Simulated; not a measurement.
# Cu4Si2Ni2S8, a composed functional: a self-consistent calculation at fixed positions

Program: an electronic-structure code (development build), plane waves with its own PAW datasets. The cell is a known structure type with other elements put in, then strained and with its atoms displaced. It was generated, and needn't be a real material.

## Input

Lengths are in Å, energies in eV and positions fractional. Keys for the starting density, mixing and convergence are left out.

```yaml
crystal:
  lattice:
    - [7.578968, 0.002949, -0.014651]
    - [0.002514, 6.531688, -0.040252]
    - [-0.01197, -0.038573, 6.179936]
  atoms:
    - { symbol: Cu, position: [0.241901, 0.176679, 0.49403] }
    - { symbol: Cu, position: [0.242159, 0.814902, 0.000671] }
    - { symbol: Cu, position: [0.738993, 0.170081, 0.485981] }
    - { symbol: Cu, position: [0.749121, 0.830228, 0.988366] }
    - { symbol: Si, position: [0.002283, 0.31031, 0.004369] }
    - { symbol: Si, position: [0.514384, 0.674405, 0.499184] }
    - { symbol: Ni, position: [0.006074, 0.647251, 0.502078] }
    - { symbol: Ni, position: [0.49444, 0.344041, 0.01421] }
    - { symbol: S, position: [0.221644, 0.177428, 0.118543] }
    - { symbol: S, position: [0.264781, 0.832349, 0.624296] }
    - { symbol: S, position: [0.762725, 0.171434, 0.116826] }
    - { symbol: S, position: [0.724125, 0.824113, 0.628125] }
    - { symbol: S, position: [0.996243, 0.313489, 0.663165] }
    - { symbol: S, position: [0.49369, 0.685401, 0.163628] }
    - { symbol: S, position: [0.010164, 0.640051, 0.104003] }
    - { symbol: S, position: [0.501634, 0.353732, 0.604154] }
kpoints:
  mp_grid: { grid: [3, 3, 3], shift: [0.0, 0.5, 0.0] }
magnetization:
  spin_polarized: false
scf:
  occupations: { method: gaussian, width: 0.0115 }
  lower_state_search: "off"
hamiltonian:
  pseudopotentials: { kind: paw }
  xc: { exchange: slater, correlation: pbe }
basis:
  ecutwfc: 420
```

## Result

- Free energy: -45594.9257 eV per cell, -2849.6829 eV per atom (its zero depends on the PAW datasets)
- Energy extrapolated to zero smearing: -45594.9241 eV per cell
- Valence electrons: 168
- k-points at the start of the run: 14
- Spin: not polarised

Electrons near each atom are the smooth valence density's integral over a sphere (radii in Å: Cu 1.40, Si 1.40, Ni 1.38, S 1.32). The spheres may overlap, only waves up to 11 Å⁻¹ are summed, and the values aren't ionic charges.

| Atom | Electrons |
|---|---|
| Cu 1 | 18.58 |
| Cu 2 | 18.67 |
| Cu 3 | 18.60 |
| Cu 4 | 18.58 |
| Si 5 | 4.19 |
| Si 6 | 4.08 |
| Ni 7 | 17.26 |
| Ni 8 | 17.29 |
| S 9 | 5.49 |
| S 10 | 5.28 |
| S 11 | 5.40 |
| S 12 | 5.48 |
| S 13 | 5.42 |
| S 14 | 5.44 |
| S 15 | 5.37 |
| S 16 | 5.35 |

Long-wave Fourier components of the smooth valence density, as its integral over the cell times exp(-iG·r), in electrons:

| h k l | d, Å | Re | Im |
|---|---|---|---|
| 1 0 0 | 7.579 | 0.48 | -1.36 |
| 0 1 0 | 6.531 | 9.30 | -0.48 |
| 0 0 1 | 6.179 | 0.32 | -1.97 |
| 1 1 0 | 4.949 | 0.06 | 22.3 |
| 1 -1 0 | 4.946 | -1.08 | -16.7 |
| 1 0 -1 | 4.798 | -21.1 | -2.56 |
| 1 0 1 | 4.780 | -23.1 | 1.86 |
| 0 1 -1 | 4.517 | 3.96 | 27.9 |
| 0 1 1 | 4.461 | -3.78 | 29.0 |
| 1 1 -1 | 3.886 | 14.1 | 5.02 |
| 1 -1 1 | 3.874 | 13.7 | 1.41 |
| 1 -1 -1 | 3.849 | 15.2 | -0.15 |
| 1 1 1 | 3.841 | 16.4 | -1.12 |
| 2 0 0 | 3.789 | -29.8 | -7.28 |

This state isn't known to be the ground state.
